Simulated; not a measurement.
# ScSn7O16, PBEsol: a self-consistent calculation at fixed positions

Program: an electronic-structure code (development build), plane waves with its own PAW datasets. The cell is a crystal's, with a point defect. It was generated, and needn't be a real material.

## Input

Lengths are in Å, energies in eV and positions fractional. Keys for the starting density, mixing and convergence are left out.

```yaml
crystal:
  lattice:
    - [4.80240595, 4.80240595, 0.0]
    - [-4.80240595, 4.80240595, 0.0]
    - [0.0, 0.0, 6.33917585]
  atoms:
    - { symbol: Sc, position: [0.0, 0.0, 0.0] }
    - { symbol: Sn, position: [0.0, 0.0, 0.5] }
    - { symbol: Sn, position: [0.5, 0.5, 0.0] }
    - { symbol: Sn, position: [0.5, 0.5, 0.5] }
    - { symbol: Sn, position: [0.5, 0.0, 0.25] }
    - { symbol: Sn, position: [0.5, 0.0, 0.75] }
    - { symbol: Sn, position: [0.0, 0.5, 0.25] }
    - { symbol: Sn, position: [0.0, 0.5, 0.75] }
    - { symbol: O, position: [0.311253966, 0.0, 0.0], spin: 0.1667 }
    - { symbol: O, position: [0.304, 0.0, 0.5] }
    - { symbol: O, position: [0.804, 0.5, 0.0] }
    - { symbol: O, position: [0.804, 0.5, 0.5] }
    - { symbol: O, position: [0.688746034, 0.0, 0.0], spin: 0.1667 }
    - { symbol: O, position: [0.696, 0.0, 0.5] }
    - { symbol: O, position: [0.196, 0.5, 0.0] }
    - { symbol: O, position: [0.196, 0.5, 0.5] }
    - { symbol: O, position: [0.5, 0.696, 0.25] }
    - { symbol: O, position: [0.5, 0.696, 0.75] }
    - { symbol: O, position: [0.0, 0.200665554, 0.255950962], spin: 0.1667 }
    - { symbol: O, position: [0.0, 0.200665554, 0.744049038], spin: 0.1667 }
    - { symbol: O, position: [0.5, 0.304, 0.25] }
    - { symbol: O, position: [0.5, 0.304, 0.75] }
    - { symbol: O, position: [0.0, 0.799334446, 0.255950962], spin: 0.1667 }
    - { symbol: O, position: [0.0, 0.799334446, 0.744049038], spin: 0.1667 }
kpoints:
  mp_grid: { grid: [3, 3, 3], shift: [0.5, 0.5, 0.0] }
magnetization:
  spin_polarized: true
scf:
  occupations: { method: gaussian, width: 0.0513 }
hamiltonian:
  pseudopotentials: { kind: paw }
  xc: pbesol
basis:
  ecutwfc: 420
```

## Result

- Free energy: -52736.3528 eV per cell, -2197.3480 eV per atom (its zero depends on the PAW datasets)
- Energy extrapolated to zero smearing: -52736.3496 eV per cell
- Valence electrons: 205
- k-points at the start of the run: 8
- Spin: collinear, with every site's spin moment under 0.01 μB

Electrons near each atom are the smooth valence density's integral over a sphere (radii in Å: Sc 1.40, Sn 1.40, O 0.95). The spheres may overlap, only waves up to 11 Å⁻¹ are summed, and the values aren't ionic charges.

| Atom | Electrons |
|---|---|
| Sc 1 | 9.97 |
| Sn 2 | 12.73 |
| Sn 3 | 12.70 |
| Sn 4 | 12.71 |
| Sn 5 | 12.77 |
| Sn 6 | 12.77 |
| Sn 7 | 12.77 |
| Sn 8 | 12.77 |
| O 9 | 5.72 |
| O 10 | 5.73 |
| O 11 | 5.73 |
| O 12 | 5.73 |
| O 13 | 5.72 |
| O 14 | 5.73 |
| O 15 | 5.73 |
| O 16 | 5.73 |
| O 17 | 5.73 |
| O 18 | 5.73 |
| O 19 | 5.71 |
| O 20 | 5.71 |
| O 21 | 5.73 |
| O 22 | 5.73 |
| O 23 | 5.71 |
| O 24 | 5.71 |

Long-wave Fourier components of the smooth valence density, as its integral over the cell times exp(-iG·r), in electrons:

| h k l | d, Å | Re | Im |
|---|---|---|---|
| 0 1 0 | 6.792 | -3.21 | 0.00 |
| 1 0 0 | 6.792 | -3.04 | 0.00 |
| 0 0 1 | 6.339 | -3.40 | 0.00 |
| 1 1 0 | 4.802 | -3.40 | 0.00 |
| 1 -1 0 | 4.802 | -3.40 | 0.00 |
| 0 1 1 | 4.634 | -2.47 | 0.00 |
| 0 1 -1 | 4.634 | -2.47 | 0.00 |
| 1 0 1 | 4.634 | -3.60 | 0.00 |
| 1 0 -1 | 4.634 | -3.60 | 0.00 |
| 1 1 1 | 3.828 | -2.75 | 0.00 |
| 1 1 -1 | 3.828 | -2.75 | 0.00 |
| 1 -1 1 | 3.828 | -2.75 | 0.00 |
| 1 -1 -1 | 3.828 | -2.75 | 0.00 |
| 0 2 0 | 3.396 | 76.1 | 0.00 |

This state isn't known to be the ground state.
